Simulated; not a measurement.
# Li4S4Rb4, a composed functional: a self-consistent calculation at fixed positions

Program: an electronic-structure code (development build), plane waves with its own PAW datasets. The cell is a known structure type with other elements put in, at an estimated volume. It was generated, and needn't be a real material.

## Input

Lengths are in Å, energies in eV and positions fractional. Keys for the starting density, mixing and convergence are left out.

```yaml
crystal:
  lattice:
    - [7.0941, 0.0, 0.0]
    - [0.0, 3.799794, 0.0]
    - [0.0, 0.0, 9.599933]
  atoms:
    - { symbol: Li, position: [0.1043, 0.25, 0.4978] }
    - { symbol: Li, position: [0.3957, 0.75, 0.9978] }
    - { symbol: Li, position: [0.6043, 0.25, 0.0022] }
    - { symbol: Li, position: [0.8957, 0.75, 0.5022] }
    - { symbol: S, position: [0.3121, 0.25, 0.9522] }
    - { symbol: S, position: [0.1879, 0.75, 0.4522] }
    - { symbol: S, position: [0.8121, 0.25, 0.5478] }
    - { symbol: S, position: [0.6879, 0.75, 0.0478] }
    - { symbol: Rb, position: [0.9962, 0.25, 0.1797] }
    - { symbol: Rb, position: [0.5038, 0.75, 0.6797] }
    - { symbol: Rb, position: [0.4962, 0.25, 0.3203] }
    - { symbol: Rb, position: [0.0038, 0.75, 0.8203] }
kpoints:
  mp_grid: { grid: [3, 5, 2], shift: [0.0, 0.5, 0.0] }
magnetization:
  spin_polarized: false
scf:
  occupations: { method: methfessel_paxton, width: 0.0269 }
  lower_state_search: "off"
hamiltonian:
  pseudopotentials: { kind: paw }
  xc: { exchange: slater, correlation: none }
basis:
  ecutwfc: 420
```

## Result

- Free energy: -16457.1404 eV per cell, -1371.4284 eV per atom (its zero depends on the PAW datasets)
- Energy extrapolated to zero smearing: -16457.1404 eV per cell
- Valence electrons: 72
- k-points at the start of the run: 12
- Spin: not polarised

Electrons near each atom are the smooth valence density's integral over a sphere (radii in Å: Li 1.40, S 1.32, Rb 1.40). The spheres may overlap, only waves up to 11 Å⁻¹ are summed, and the values aren't ionic charges.

| Atom | Electrons |
|---|---|
| Li 1 | 4.02 |
| Li 2 | 4.02 |
| Li 3 | 4.02 |
| Li 4 | 4.02 |
| S 5 | 5.45 |
| S 6 | 5.45 |
| S 7 | 5.45 |
| S 8 | 5.45 |
| Rb 9 | 7.48 |
| Rb 10 | 7.48 |
| Rb 11 | 7.48 |
| Rb 12 | 7.48 |

Long-wave Fourier components of the smooth valence density, as the integral over the cell of the density times exp(-iG·r), in electrons:

| h k l | d, Å | Re | Im |
|---|---|---|---|
| 1 0 1 | 5.705 | -3.36 | 0.00 |
| 1 0 -1 | 5.705 | -3.36 | 0.00 |
| 0 0 2 | 4.800 | 8.55 | 0.00 |
| 1 0 2 | 3.975 | 8.96 | 0.00 |
| 1 0 -2 | 3.975 | -8.96 | 0.00 |
| 2 0 0 | 3.547 | 12.3 | 0.00 |
| 0 1 1 | 3.533 | -14.2 | 0.00 |
| 0 1 -1 | 3.533 | 14.2 | 0.00 |
| 2 0 1 | 3.327 | -1.97 | 0.00 |
| 2 0 -1 | 3.327 | 1.97 | 0.00 |
| 1 1 1 | 3.163 | -5.58 | 0.00 |
| 1 1 -1 | 3.163 | -5.58 | 0.00 |
| 1 -1 1 | 3.163 | 5.58 | 0.00 |
| 1 -1 -1 | 3.163 | 5.58 | 0.00 |

This state isn't known to be the ground state.
